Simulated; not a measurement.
# Cl6IrPd, RPBE with spin-orbit coupling: a self-consistent calculation at fixed positions

Program: an electronic-structure code (development build), plane waves with its own PAW datasets. The cell is a known structure type with other elements put in, at an estimated volume. It was generated, and needn't be a real material.

## Input

Lengths are in Å, energies in eV and positions fractional. Keys for the starting density, mixing and convergence are left out.

```yaml
crystal:
  lattice:
    - [6.281005, 0.0, 0.0]
    - [-3.140503, 5.439511, 0.0]
    - [-3.140503, 1.81317, 5.930691]
  atoms:
    - { symbol: Cl, position: [0.25, 0.083, 0.751] }
    - { symbol: Cl, position: [0.917, 0.416, 0.751] }
    - { symbol: Cl, position: [0.584, 0.75, 0.751] }
    - { symbol: Cl, position: [0.75, 0.917, 0.249] }
    - { symbol: Cl, position: [0.083, 0.584, 0.249] }
    - { symbol: Cl, position: [0.416, 0.25, 0.249] }
    - { symbol: Ir, position: [0.5, 0.5, 0.5] }
    - { symbol: Pd, position: [0.0, 0.0, 0.0] }
kpoints:
  mp_grid: { grid: [4, 4, 3], shift: [0.0, 0.0, 0.5] }
magnetization:
  noncollinear: true
  spin_orbit: true
scf:
  occupations: { method: fermi_dirac }
hamiltonian:
  pseudopotentials: { kind: paw_fr }
  xc: rpbe
basis:
  ecutwfc: 420
```

## Result

- Free energy: -25464.7409 eV per cell, -3183.0926 eV per atom (its zero depends on the PAW datasets)
- Energy extrapolated to zero smearing: -25464.6190 eV per cell
- Valence electrons: 77
- k-points at the start of the run: 26
- Spin: spinor wavefunctions, with every site's spin moment under 0.01 μB

Electrons near each atom are the smooth valence density's integral over a sphere (radii in Å: Cl 1.28, Ir 1.40, Pd 1.40). The spheres may overlap, only waves up to 11 Å⁻¹ are summed, and the values aren't ionic charges.

| Atom | Electrons |
|---|---|
| Cl 1 | 6.10 |
| Cl 2 | 6.11 |
| Cl 3 | 6.10 |
| Cl 4 | 6.10 |
| Cl 5 | 6.11 |
| Cl 6 | 6.10 |
| Ir 7 | 15.37 |
| Pd 8 | 16.91 |

Long-wave Fourier components of the smooth valence density, as its integral over the cell times exp(-iG·r), in electrons:

| h k l | d, Å | Re | Im |
|---|---|---|---|
| 0 0 1 | 5.931 | 1.52 | 0.00 |
| 0 1 0 | 5.202 | 1.43 | 0.00 |
| 1 0 0 | 5.202 | 1.43 | 0.00 |
| 1 -1 -1 | 5.202 | 1.43 | 0.00 |
| 0 1 1 | 4.641 | 27.7 | 0.00 |
| 1 0 -1 | 4.641 | 27.7 | 0.00 |
| 1 -1 0 | 4.641 | 27.7 | 0.00 |
| 0 1 -1 | 3.443 | 23.5 | 0.00 |
| 1 0 1 | 3.443 | 23.5 | 0.00 |
| 1 -1 -2 | 3.443 | 23.5 | 0.00 |
| 1 -2 -1 | 3.140 | 11.1 | 0.00 |
| 1 1 0 | 3.140 | 11.1 | 0.00 |
| 2 -1 -1 | 3.140 | 11.1 | 0.00 |
| 0 1 2 | 2.978 | 1.73 | 0.00 |

This state isn't known to be the ground state.
